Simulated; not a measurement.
# ThH2, a composed functional: a self-consistent calculation at fixed positions

Program: an electronic-structure code (development build), plane waves with its own PAW datasets. The cell matches entry 2310939 of the Crystallography Open Database, at 1.013 times its volume per atom.

## Input

Lengths are in Å, energies in eV and positions fractional. Keys for the starting density, mixing and convergence are left out.

```yaml
crystal:
  lattice:
    - [-2.05887717, 2.05887717, 2.52589077]
    - [2.05887717, -2.05887717, 2.52589077]
    - [2.05887717, 2.05887717, -2.52589077]
  atoms:
    - { symbol: Th, position: [0.0, 0.0, 0.0] }
    - { symbol: H, position: [0.75, 0.25, 0.5] }
    - { symbol: H, position: [0.25, 0.75, 0.5] }
kpoints:
  mp_grid: { grid: [6, 6, 6], shift: [0.0, 0.0, 0.0] }
magnetization:
  spin_polarized: false
scf:
  occupations: { method: fermi_dirac, width: 0.0208 }
  lower_state_search: "off"
hamiltonian:
  pseudopotentials: { kind: paw }
  xc: { exchange: { pbe: 0.33, b88: 0.67 }, correlation: pbesol }
basis:
  ecutwfc: 420
```

## Result

- Free energy: -13319.1126 eV per cell, -4439.7042 eV per atom (its zero depends on the PAW datasets)
- Energy extrapolated to zero smearing: -13319.1116 eV per cell
- Valence electrons: 14
- k-points at the start of the run: 30
- Spin: not polarised

Electrons near each atom are the smooth valence density's integral over a sphere (radii in Å: Th 1.40, H 0.66). The spheres may overlap, only waves up to 11 Å⁻¹ are summed, and the values aren't ionic charges.

| Atom | Electrons |
|---|---|
| Th 1 | 8.50 |
| H 2 | 0.69 |
| H 3 | 0.69 |

Long-wave Fourier components of the smooth valence density, as its integral over the cell times exp(-iG·r), in electrons:

| h k l | d, Å | Re | Im |
|---|---|---|---|
| 0 1 0 | 3.192 | 4.20 | 0.00 |
| 0 1 -1 | 3.192 | 4.20 | 0.00 |
| 1 0 0 | 3.192 | 4.20 | 0.00 |
| 1 0 -1 | 3.192 | 4.20 | 0.00 |
| 0 0 1 | 2.912 | 2.19 | 0.00 |
| 1 -1 0 | 2.912 | 2.19 | 0.00 |
| 1 1 -1 | 2.526 | 1.33 | 0.00 |
| 1 -1 1 | 2.059 | 2.22 | 0.00 |
| 1 -1 -1 | 2.059 | 2.22 | 0.00 |
| 0 2 -1 | 1.908 | 1.72 | 0.00 |
| 1 1 0 | 1.908 | 1.72 | 0.00 |
| 1 1 -2 | 1.908 | 1.72 | 0.00 |
| 2 0 -1 | 1.908 | 1.72 | 0.00 |
| 0 1 1 | 1.730 | 0.34 | 0.00 |

This state isn't known to be the ground state.
